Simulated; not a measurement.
# Ni3Se2Pb2, PBEsol with spin-orbit coupling: a self-consistent calculation at fixed positions

Program: an electronic-structure code (development build), plane waves with its own PAW datasets. The cell matches entry 8104159 of the Crystallography Open Database, at 1.029 times its volume per atom.

## Input

Lengths are in Å, energies in eV and positions fractional. Keys for the starting density, mixing and convergence are left out.

```yaml
crystal:
  lattice:
    - [2.834977, 4.910318, 0.0]
    - [-2.834977, 4.910318, 0.0]
    - [0.0, -3.273546, 4.807149]
  atoms:
    - { symbol: Ni, position: [0.0, 0.0, 0.5], spin: 2, spin_axis: [0.24561, 0.95452, 0.169] }
    - { symbol: Ni, position: [0.5, 0.0, 0.5], spin: 2, spin_axis: [-0.30608, -0.13727, 0.94206] }
    - { symbol: Ni, position: [0.0, 0.5, 0.5], spin: 2, spin_axis: [-0.34406, 0.50016, 0.79465] }
    - { symbol: Se, position: [0.2809, 0.2809, 0.8427] }
    - { symbol: Se, position: [0.7191, 0.7191, 0.1573] }
    - { symbol: Pb, position: [0.5, 0.5, 0.5] }
    - { symbol: Pb, position: [0.0, 0.0, 0.0] }
kpoints:
  mp_grid: { grid: [4, 4, 4], shift: [0.0, 0.0, 0.5] }
magnetization:
  noncollinear: true
  spin_orbit: true
scf:
  occupations: { method: fermi_dirac }
hamiltonian:
  pseudopotentials: { kind: paw_fr }
  xc: pbesol
total_charge: 1
basis:
  ecutwfc: 420
```

## Result

- Free energy: -51863.9423 eV per cell, -7409.1346 eV per atom (its zero depends on the PAW datasets)
- Energy extrapolated to zero smearing: -51863.8522 eV per cell
- Valence electrons: 113
- k-points at the start of the run: 32
- Spin: spinor wavefunctions, with every site's spin moment under 0.01 μB

Electrons near each atom are the smooth valence density's integral over a sphere (radii in Å: Ni 1.38, Se 1.40, Pb 1.40). The spheres may overlap, only waves up to 11 Å⁻¹ are summed, and the values aren't ionic charges.

| Atom | Electrons |
|---|---|
| Ni 1 | 17.58 |
| Ni 2 | 17.58 |
| Ni 3 | 17.58 |
| Se 4 | 15.08 |
| Se 5 | 15.08 |
| Pb 6 | 11.89 |
| Pb 7 | 11.85 |

Long-wave Fourier components of the smooth valence density, as its integral over the cell times exp(-iG·r), in electrons:

| h k l | d, Å | Re | Im |
|---|---|---|---|
| 0 0 1 | 4.807 | -33.0 | 0.00 |
| 0 1 0 | 4.648 | 10.7 | 0.00 |
| 1 0 0 | 4.648 | 10.7 | 0.00 |
| 1 1 -1 | 4.648 | 10.7 | 0.00 |
| 0 1 -1 | 4.059 | -19.6 | 0.00 |
| 1 0 -1 | 4.059 | -19.6 | 0.00 |
| 1 1 0 | 4.059 | -19.6 | 0.00 |
| 0 1 1 | 2.906 | 16.2 | 0.00 |
| 1 0 1 | 2.906 | 16.2 | 0.00 |
| 1 1 -2 | 2.906 | 16.2 | 0.00 |
| 1 -1 0 | 2.835 | 21.6 | 0.00 |
| 1 2 -1 | 2.835 | 21.6 | 0.00 |
| 2 1 -1 | 2.835 | 21.6 | 0.00 |
| 0 1 -2 | 2.487 | -3.47 | 0.00 |

This state isn't known to be the ground state.
